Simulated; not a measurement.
# TeAg, PBE: a self-consistent calculation at fixed positions

Program: an electronic-structure code (development build), plane waves with its own PAW datasets. The cell is a known structure type with other elements put in, then strained and with its atoms displaced. It was generated, and needn't be a real material.

## Input

Lengths are in Å, energies in eV and positions fractional. Keys for the starting density, mixing and convergence are left out.

```yaml
crystal:
  lattice:
    - [0.020996, 3.227049, 3.14999]
    - [3.179091, 0.00089, 3.170095]
    - [3.133414, 3.201477, 0.046567]
  atoms:
    - { symbol: Te, position: [0.271135, 0.184959, 0.253929] }
    - { symbol: Ag, position: [0.005004, 0.998171, 0.983279] }
kpoints:
  mp_grid: { grid: [5, 5, 5], shift: [0.5, 0.5, 0.0] }
magnetization:
  spin_polarized: false
scf:
  occupations: { method: fermi_dirac }
  lower_state_search: "off"
hamiltonian:
  pseudopotentials: { kind: paw }
  xc: pbe
basis:
  ecutwfc: 420
```

## Result

- Free energy: -14570.3002 eV per cell, -7285.1501 eV per atom (its zero depends on the PAW datasets)
- Energy extrapolated to zero smearing: -14570.2703 eV per cell
- Valence electrons: 35
- k-points at the start of the run: 63
- Spin: not polarised

Electrons near each atom are the smooth valence density's integral over a sphere (radii in Å: Te 1.40, Ag 1.40). The spheres may overlap, only waves up to 11 Å⁻¹ are summed, and the values aren't ionic charges.

| Atom | Electrons |
|---|---|
| Te 1 | 14.09 |
| Ag 2 | 18.09 |

Long-wave Fourier components of the smooth valence density, as the integral over the cell of the density times exp(-iG·r), in electrons:

| h k l | d, Å | Re | Im |
|---|---|---|---|
| 1 1 1 | 3.681 | 11.5 | 11.8 |
| 0 1 0 | 3.680 | 18.6 | -9.86 |
| 1 0 0 | 3.647 | 12.8 | -11.2 |
| 0 0 1 | 3.609 | 13.8 | -9.28 |
| 1 0 1 | 3.214 | 3.39 | 2.53 |
| 0 1 1 | 3.145 | 3.90 | -2.13 |
| 1 1 0 | 3.136 | 3.64 | -2.91 |
| 1 -1 0 | 2.257 | 15.7 | -4.00 |
| 2 1 1 | 2.254 | 16.6 | 1.34 |
| 1 2 1 | 2.245 | 15.1 | 5.17 |
| 1 1 2 | 2.239 | 16.2 | 3.37 |
| 0 1 -1 | 2.235 | 15.8 | 1.98 |
| 1 0 -1 | 2.197 | 16.0 | -2.01 |
| 2 0 1 | 1.935 | 9.58 | 5.81 |

This state isn't known to be the ground state.
